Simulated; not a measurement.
# Zr8O8S8Se, a composed functional: a self-consistent calculation at fixed positions

Program: an electronic-structure code (development build), plane waves with its own PAW datasets. The cell is a crystal's, with a point defect. It was generated, and needn't be a real material. It carries a charge of -1 e.

## Input

Lengths are in Å, energies in eV and positions fractional. Keys for the starting density, mixing and convergence are left out.

```yaml
crystal:
  lattice:
    - [11.340436, 0.085422, -0.051561]
    - [0.042711, 5.859557, 0.097078]
    - [-0.025781, 0.097078, 5.945551]
  atoms:
    - { symbol: Zr, position: [0.152863, 0.306733, 0.310145] }
    - { symbol: Zr, position: [0.652093, 0.307335, 0.306807] }
    - { symbol: Zr, position: [0.091333, 0.698186, 0.812806] }
    - { symbol: Zr, position: [0.597169, 0.685986, 0.803613] }
    - { symbol: Zr, position: [0.406697, 0.185519, 0.681478] }
    - { symbol: Zr, position: [0.903844, 0.196392, 0.686536] }
    - { symbol: Zr, position: [0.35058, 0.802723, 0.205519] }
    - { symbol: Zr, position: [0.844537, 0.816028, 0.193041] }
    - { symbol: O, position: [0.468529, 0.927486, 0.914146] }
    - { symbol: O, position: [0.971234, 0.920812, 0.949297] }
    - { symbol: O, position: [0.285657, 0.069277, 0.43637] }
    - { symbol: O, position: [0.785209, 0.070265, 0.429211] }
    - { symbol: O, position: [0.220624, 0.571833, 0.057632] }
    - { symbol: O, position: [0.713837, 0.572148, 0.069302] }
    - { symbol: O, position: [0.039618, 0.426996, 0.582376] }
    - { symbol: O, position: [0.542092, 0.417733, 0.570606] }
    - { symbol: S, position: [0.287178, 0.571023, 0.574347] }
    - { symbol: S, position: [0.782045, 0.579416, 0.557627] }
    - { symbol: S, position: [0.46626, 0.426018, 0.065555] }
    - { symbol: S, position: [0.967229, 0.426613, 0.074158] }
    - { symbol: S, position: [0.035455, 0.939859, 0.432363] }
    - { symbol: S, position: [0.539139, 0.92339, 0.423072] }
    - { symbol: S, position: [0.211137, 0.079022, 0.936794] }
    - { symbol: S, position: [0.718243, 0.057255, 0.929099] }
    - { symbol: Se, position: [0.359881, 0.283701, 0.247557] }
kpoints:
  mp_grid: { grid: [2, 3, 3], shift: [0.0, 0.5, 0.0] }
magnetization:
  spin_polarized: false
scf:
  occupations: { method: gaussian, width: 0.2168 }
  lower_state_search: "off"
hamiltonian:
  pseudopotentials: { kind: paw }
  xc: { exchange: { b88: 0.26, pbe: 0.74 }, correlation: pbe }
total_charge: -1
basis:
  ecutwfc: 420
```

## Result

- Free energy: -50755.7566 eV per cell, -2030.2303 eV per atom (its zero depends on the PAW datasets)
- Energy extrapolated to zero smearing: -50755.6686 eV per cell
- Valence electrons: 209
- k-points at the start of the run: 10
- Spin: not polarised

Electrons near each atom are the smooth valence density's integral over a sphere (radii in Å: Zr 1.40, O 0.95, S 1.32, Se 1.40). The spheres may overlap, only waves up to 11 Å⁻¹ are summed, and the values aren't ionic charges.

| Atom | Electrons |
|---|---|
| Zr 1 | 10.26 |
| Zr 2 | 10.09 |
| Zr 3 | 10.06 |
| Zr 4 | 10.08 |
| Zr 5 | 10.18 |
| Zr 6 | 9.96 |
| Zr 7 | 10.03 |
| Zr 8 | 10.06 |
| O 9 | 5.70 |
| O 10 | 5.71 |
| O 11 | 5.85 |
| O 12 | 5.70 |
| O 13 | 5.69 |
| O 14 | 5.70 |
| O 15 | 5.69 |
| O 16 | 5.71 |
| S 17 | 5.49 |
| S 18 | 5.49 |
| S 19 | 6.28 |
| S 20 | 5.47 |
| S 21 | 5.49 |
| S 22 | 5.51 |
| S 23 | 5.44 |
| S 24 | 5.49 |
| Se 25 | 16.55 |

Long-wave Fourier components of the smooth valence density, as the integral over the cell of the density times exp(-iG·r), in electrons:

| h k l | d, Å | Re | Im |
|---|---|---|---|
| 1 0 0 | 11.339 | -10.2 | -11.1 |
| 0 0 1 | 5.943 | -1.24 | -14.5 |
| 0 1 0 | 5.857 | -2.12 | -13.8 |
| 2 0 0 | 5.670 | -1.63 | 12.3 |
| 1 0 -1 | 5.284 | 11.5 | -8.65 |
| 1 0 1 | 5.244 | -8.49 | 8.47 |
| 1 1 0 | 5.236 | -8.66 | 10.7 |
| 1 -1 0 | 5.172 | 13.5 | -5.70 |
| 0 1 1 | 4.242 | -13.8 | 27.2 |
| 2 0 -1 | 4.121 | -13.2 | -27.8 |
| 2 1 0 | 4.104 | 12.4 | 23.7 |
| 0 1 -1 | 4.104 | 11.7 | 23.4 |
| 2 0 1 | 4.083 | 14.3 | 25.8 |
| 2 -1 0 | 4.043 | -10.2 | 19.8 |

This state isn't known to be the ground state.
